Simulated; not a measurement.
# C2O2AlNSH6, PBE: a self-consistent calculation at fixed positions

Program: an electronic-structure code (development build), plane waves with its own PAW datasets. The system is an isolated atom, molecule or cluster in a periodic box.

## Input

Lengths are in Å, energies in eV and positions fractional. Keys for the starting density, mixing and convergence are left out.

```yaml
crystal:
  lattice:
    - [14.544693, 0.0, 0.0]
    - [0.0, 16.382474, 0.0]
    - [0.0, 0.0, 16.873164]
  atoms:
    - { symbol: C, position: [0.448329834, 0.405887552, 0.466040804] }
    - { symbol: O, position: [0.386383719, 0.43753131, 0.51821439] }
    - { symbol: Al, position: [0.423317757, 0.532396144, 0.565426815] }
    - { symbol: "N", position: [0.462337191, 0.452226798, 0.392234234] }
    - { symbol: O, position: [0.542369873, 0.418207125, 0.35685557] }
    - { symbol: S, position: [0.609821437, 0.496929299, 0.333063358] }
    - { symbol: C, position: [0.456874725, 0.619288642, 0.610072146] }
    - { symbol: H, position: [0.442232152, 0.343039325, 0.453027511] }
    - { symbol: H, position: [0.524501503, 0.408601091, 0.498769177] }
    - { symbol: H, position: [0.4106329, 0.439019531, 0.362364728] }
    - { symbol: H, position: [0.613616281, 0.536442365, 0.403513192] }
    - { symbol: H, position: [0.517330972, 0.656960675, 0.592876442] }
    - { symbol: H, position: [0.430914405, 0.63393552, 0.666936642] }
kpoints:
  mp_grid: { grid: [1, 1, 1], shift: [0.0, 0.0, 0.0] }
magnetization:
  spin_polarized: false
scf:
  occupations: { method: fermi_dirac }
  lower_state_search: "off"
hamiltonian:
  pseudopotentials: { kind: paw }
  xc: pbe
basis:
  ecutwfc: 420
```

## Result

- Free energy: -3548.7293 eV per cell, -272.9792 eV per atom (its zero depends on the PAW datasets)
- Energy extrapolated to zero smearing: -3548.7292 eV per cell
- Valence electrons: 40
- k-points at the start of the run: 1
- Spin: not polarised

Electrons near each atom are the smooth valence density's integral over a sphere (radii in Å: C 1.06, O 0.95, Al 1.40, N 1.02, S 1.32, H 0.66). The spheres may overlap, only waves up to 11 Å⁻¹ are summed, and the values aren't ionic charges.

| Atom | Electrons |
|---|---|
| C 1 | 4.92 |
| O 2 | 5.90 |
| Al 3 | 2.80 |
| N 4 | 5.58 |
| O 5 | 5.84 |
| S 6 | 5.84 |
| C 7 | 4.26 |
| H 8 | 0.93 |
| H 9 | 0.76 |
| H 10 | 1.15 |
| H 11 | 0.76 |
| H 12 | 0.82 |
| H 13 | 0.89 |

Long-wave Fourier components of the smooth valence density, as its integral over the cell times exp(-iG·r), in electrons:

| h k l | d, Å | Re | Im |
|---|---|---|---|
| 0 0 1 | 16.873 | -30.5 | -9.49 |
| 0 1 0 | 16.383 | -34.5 | -5.55 |
| 1 0 0 | 14.545 | -34.7 | -3.67 |
| 0 1 1 | 11.754 | 19.2 | 14.6 |
| 0 1 -1 | 11.754 | 32.9 | -4.52 |
| 1 0 1 | 11.017 | 31.5 | 13.2 |
| 1 0 -1 | 11.017 | 21.3 | -2.88 |
| 1 1 0 | 10.877 | 28.7 | 7.48 |
| 1 -1 0 | 10.877 | 30.6 | -2.10 |
| 1 1 1 | 9.142 | -19.3 | -16.2 |
| 1 1 -1 | 9.142 | -22.9 | -0.95 |
| 1 -1 1 | 9.142 | -34.9 | -8.58 |
| 1 -1 -1 | 9.142 | -12.8 | 8.70 |
| 0 0 2 | 8.437 | 10.1 | 10.2 |

This state isn't known to be the ground state.
